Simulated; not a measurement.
# InSiTe3, r2SCAN: a self-consistent calculation at fixed positions

Program: an electronic-structure code (development build), plane waves with its own PAW datasets. The cell is a slab in vacuum. It was generated, and needn't be a real material.

## Input

Lengths are in Å, energies in eV and positions fractional. Keys for the starting density, mixing and convergence are left out.

```yaml
crystal:
  lattice:
    - [6.916281, 0.0, 0.0]
    - [3.168565, -6.307951, 0.0]
    - [0.0, 0.0, 18.78776058]
  atoms:
    - { symbol: In, position: [0.354889, 0.318528, 0.5475778] }
    - { symbol: Si, position: [0.071201, 0.936355, 0.48468658] }
    - { symbol: Te, position: [0.699199, 0.012288, 0.45386257] }
    - { symbol: Te, position: [0.020625, 0.292778, 0.45632355] }
    - { symbol: Te, position: [0.325819, 0.634988, 0.4524222] }
kpoints:
  mp_grid: { grid: [3, 3, 1], shift: [0.0, 0.5, 0.0] }
magnetization:
  spin_polarized: false
scf:
  occupations: { method: fermi_dirac, width: 0.0591 }
  lower_state_search: "off"
hamiltonian:
  pseudopotentials: { kind: paw }
  xc: r2scan
efield:
  axis: 3
  dipole_correction: true
basis:
  ecutwfc: 500
```

## Result

- Free energy: -27233.1323 eV per cell, -5446.6265 eV per atom (its zero depends on the PAW datasets)
- Energy extrapolated to zero smearing: -27233.0983 eV per cell
- Valence electrons: 65
- k-points at the start of the run: 5
- Spin: not polarised

Electrons near each atom are the smooth valence density's integral over a sphere (radii in Å: In 1.40, Si 1.40, Te 1.40). The spheres may overlap, only waves up to 11 Å⁻¹ are summed, and the values aren't ionic charges.

| Atom | Electrons |
|---|---|
| In 1 | 11.36 |
| Si 2 | 3.69 |
| Te 3 | 14.12 |
| Te 4 | 14.11 |
| Te 5 | 14.35 |

Long-wave Fourier components of the smooth valence density, as the integral over the cell of the density times exp(-iG·r), in electrons:

| h k l | d, Å | Re | Im |
|---|---|---|---|
| 0 0 1 | 18.788 | -61.3 | -10.0 |
| 0 0 2 | 9.394 | 51.2 | 18.4 |
| 0 1 0 | 6.308 | -0.98 | -13.1 |
| 0 0 3 | 6.263 | -36.9 | -23.8 |
| 1 0 0 | 6.180 | -1.19 | -10.8 |
| 0 1 1 | 5.980 | 3.08 | 10.5 |
| 0 1 -1 | 5.980 | -1.35 | 14.3 |
| 1 1 0 | 5.946 | 2.31 | 13.5 |
| 1 0 1 | 5.871 | 3.06 | 7.37 |
| 1 0 -1 | 5.871 | -1.09 | 13.0 |
| 1 1 1 | 5.669 | -3.71 | -15.9 |
| 1 1 -1 | 5.669 | -0.70 | -9.44 |
| 0 1 2 | 5.237 | -4.54 | -6.92 |
| 0 1 -2 | 5.237 | 3.45 | -13.9 |

This state isn't known to be the ground state.
